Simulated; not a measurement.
# InTlSe2, r2SCAN0: a self-consistent calculation at fixed positions

Program: an electronic-structure code (development build), plane waves with its own PAW datasets. The cell is a known structure type with other elements put in, at an estimated volume. It was generated, and needn't be a real material.

## Input

Lengths are in Å, energies in eV and positions fractional. Keys for the starting density, mixing and convergence are left out.

```yaml
crystal:
  lattice:
    - [0.0, -2.056763, 3.414455]
    - [0.984555, -1.805809, -3.414455]
    - [8.069012, 0.0, 0.0]
  atoms:
    - { symbol: In, position: [0.5, 0.0, 0.5] }
    - { symbol: Tl, position: [0.0, 0.0, 0.0] }
    - { symbol: Se, position: [0.77, 0.54, 0.69] }
    - { symbol: Se, position: [0.23, 0.46, 0.31] }
kpoints:
  mp_grid: { grid: [3, 3, 1], shift: [0, 0, 0] }
magnetization:
  spin_polarized: false
scf:
  occupations: { method: cold, width: 0.2546 }
hamiltonian:
  pseudopotentials: { kind: paw }
  xc: r2scan0
basis:
  ecutwfc: 500
```

## Result

The hybrid ran on the mesh above. Its free energy and density were then corrected to a 5×5×3 mesh, by adding the change that an r2SCAN run showed between the two meshes.

- Free energy: -28025.0504 eV per cell, -7006.2626 eV per atom (its zero depends on the PAW datasets)
- Valence electrons: 58
- k-points at the start of the run: 4
- Spin: not polarised

Electrons near each atom are the smooth valence density's integral over a sphere (radii in Å: In 1.40, Tl 1.40, Se 1.40). The spheres may overlap, only waves up to 11 Å⁻¹ are summed, and the values aren't ionic charges.

| Atom | Electrons |
|---|---|
| In 1 | 11.37 |
| Tl 2 | 11.14 |
| Se 3 | 15.08 |
| Se 4 | 15.08 |

Long-wave Fourier components of the smooth valence density, as the integral over the cell of the density times exp(-iG·r), in electrons:

| h k l | d, Å | Re | Im |
|---|---|---|---|
| 0 0 1 | 7.734 | -11.2 | 0.00 |
| 0 0 2 | 3.867 | -0.74 | 0.00 |
| 0 1 1 | 3.414 | 2.50 | 0.00 |
| 1 0 0 | 3.414 | 2.50 | 0.00 |
| 1 -1 0 | 3.414 | 2.50 | 0.00 |
| 0 1 0 | 3.309 | -6.75 | 0.00 |
| 1 0 1 | 3.309 | -6.75 | 0.00 |
| 1 -1 -1 | 3.309 | -6.75 | 0.00 |
| 0 1 2 | 2.966 | 33.3 | 0.00 |
| 1 0 -1 | 2.966 | 33.3 | 0.00 |
| 1 -1 1 | 2.966 | 33.3 | 0.00 |
| 0 1 -1 | 2.770 | 11.5 | 0.00 |
| 1 0 2 | 2.770 | 11.5 | 0.00 |
| 1 -1 -2 | 2.770 | 11.5 | 0.00 |

This state isn't known to be the ground state.
